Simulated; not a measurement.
# P2Ni2Y, PBE: a self-consistent calculation at fixed positions

Program: an electronic-structure code (development build), plane waves with its own PAW datasets. The cell is strained, with displaced atoms. It was generated, and needn't be a real material.

## Input

Lengths are in Å, energies in eV and positions fractional. Keys for the starting density, mixing and convergence are left out.

```yaml
crystal:
  lattice:
    - [-0.030358, 3.843984, 0.049698]
    - [3.884661, -0.030358, -0.022438]
    - [1.954282, 1.846723, -4.667532]
  atoms:
    - { symbol: P, position: [0.375734, 0.361604, 0.256705] }
    - { symbol: P, position: [0.611739, 0.633593, 0.75853] }
    - { symbol: Ni, position: [0.743556, 0.255647, 0.503095] }
    - { symbol: Ni, position: [0.255275, 0.749912, 0.499778] }
    - { symbol: "Y", position: [0.012425, 0.993942, 0.995529] }
kpoints:
  mp_grid: { grid: [5, 5, 4], shift: [0.0, 0.5, 0.0] }
magnetization:
  spin_polarized: false
scf:
  occupations: { method: cold, width: 0.1253 }
  lower_state_search: "off"
hamiltonian:
  pseudopotentials: { kind: paw }
  xc: pbe
basis:
  ecutwfc: 420
```

## Result

- Free energy: -17044.5313 eV per cell, -3408.9063 eV per atom (its zero depends on the PAW datasets)
- Energy extrapolated to zero smearing: -17044.5322 eV per cell
- Valence electrons: 57
- k-points at the start of the run: 51
- Spin: not polarised

Electrons near each atom are the smooth valence density's integral over a sphere (radii in Å: P 1.39, Ni 1.38, Y 1.40). The spheres may overlap, only waves up to 11 Å⁻¹ are summed, and the values aren't ionic charges.

| Atom | Electrons |
|---|---|
| P 1 | 5.12 |
| P 2 | 5.07 |
| Ni 3 | 18.26 |
| Ni 4 | 18.26 |
| Y 5 | 9.02 |

Long-wave Fourier components of the smooth valence density, as its integral over the cell times exp(-iG·r), in electrons:

| h k l | d, Å | Re | Im |
|---|---|---|---|
| 0 0 1 | 4.680 | -24.0 | 0.51 |
| 0 1 1 | 3.602 | 3.46 | 0.53 |
| 1 0 0 | 3.587 | 1.63 | -0.65 |
| 0 1 0 | 3.573 | 2.60 | 0.21 |
| 1 0 1 | 3.523 | 3.78 | -0.30 |
| 1 -1 0 | 2.753 | -18.6 | -1.04 |
| 1 1 1 | 2.711 | -18.6 | 0.56 |
| 1 0 -1 | 2.453 | 6.51 | -0.29 |
| 0 1 2 | 2.446 | 4.32 | 0.30 |
| 0 1 -1 | 2.419 | 5.55 | 0.13 |
| 1 -1 -1 | 2.401 | 28.0 | 0.18 |
| 1 0 2 | 2.392 | 4.79 | -0.16 |
| 1 1 0 | 2.356 | 27.4 | -0.49 |
| 1 -1 1 | 2.346 | 27.2 | -0.03 |

This state isn't known to be the ground state.
